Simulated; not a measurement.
# Ca3OGe, PBE: a self-consistent calculation at fixed positions

Program: an electronic-structure code (development build), plane waves with its own PAW datasets. The cell is strained, with displaced atoms. It was generated, and needn't be a real material.

## Input

Lengths are in Å, energies in eV and positions fractional. Keys for the starting density, mixing and convergence are left out.

```yaml
crystal:
  lattice:
    - [4.762006, 0.028501, -0.070377]
    - [0.028501, 4.630168, 0.070653]
    - [-0.070377, 0.070653, 4.590332]
  atoms:
    - { symbol: Ca, position: [0.555196, 0.498952, 0.00058] }
    - { symbol: Ca, position: [0.992868, 0.491739, 0.435351] }
    - { symbol: Ca, position: [0.502673, 0.039007, 0.476874] }
    - { symbol: O, position: [0.507654, 0.468499, 0.540394] }
    - { symbol: Ge, position: [0.003607, 0.013444, 0.998721] }
kpoints:
  mp_grid: { grid: [4, 4, 4], shift: [0.0, 0.5, 0.0] }
magnetization:
  spin_polarized: false
scf:
  occupations: { method: methfessel_paxton, width: 0.1133 }
  lower_state_search: "off"
hamiltonian:
  pseudopotentials: { kind: paw }
  xc: pbe
basis:
  ecutwfc: 420
```

## Result

- Free energy: -10317.2600 eV per cell, -2063.4520 eV per atom (its zero depends on the PAW datasets)
- Energy extrapolated to zero smearing: -10317.2601 eV per cell
- Valence electrons: 50
- k-points at the start of the run: 32
- Spin: not polarised

Electrons near each atom are the smooth valence density's integral over a sphere (radii in Å: Ca 1.40, O 0.95, Ge 1.40). The spheres may overlap, only waves up to 11 Å⁻¹ are summed, and the values aren't ionic charges.

| Atom | Electrons |
|---|---|
| Ca 1 | 8.68 |
| Ca 2 | 8.58 |
| Ca 3 | 8.76 |
| O 4 | 5.73 |
| Ge 5 | 12.92 |

Long-wave Fourier components of the smooth valence density, as its integral over the cell times exp(-iG·r), in electrons:

| h k l | d, Å | Re | Im |
|---|---|---|---|
| 1 0 0 | 4.760 | -0.50 | 3.05 |
| 0 1 0 | 4.628 | -1.06 | -4.36 |
| 0 0 1 | 4.587 | -0.06 | -2.58 |
| 1 0 -1 | 3.354 | 9.68 | 3.95 |
| 1 1 0 | 3.340 | 8.85 | -1.40 |
| 0 1 1 | 3.310 | 8.35 | 2.19 |
| 1 -1 0 | 3.297 | 8.60 | -3.97 |
| 1 0 1 | 3.254 | 9.67 | -1.39 |
| 0 1 -1 | 3.209 | 8.40 | 1.36 |
| 1 -1 -1 | 2.734 | 19.6 | -2.94 |
| 1 1 1 | 2.701 | 19.1 | -0.33 |
| 1 1 -1 | 2.699 | 19.5 | -7.98 |
| 1 -1 1 | 2.624 | 19.1 | 4.64 |
| 2 0 0 | 2.380 | 24.5 | -3.37 |

This state isn't known to be the ground state.
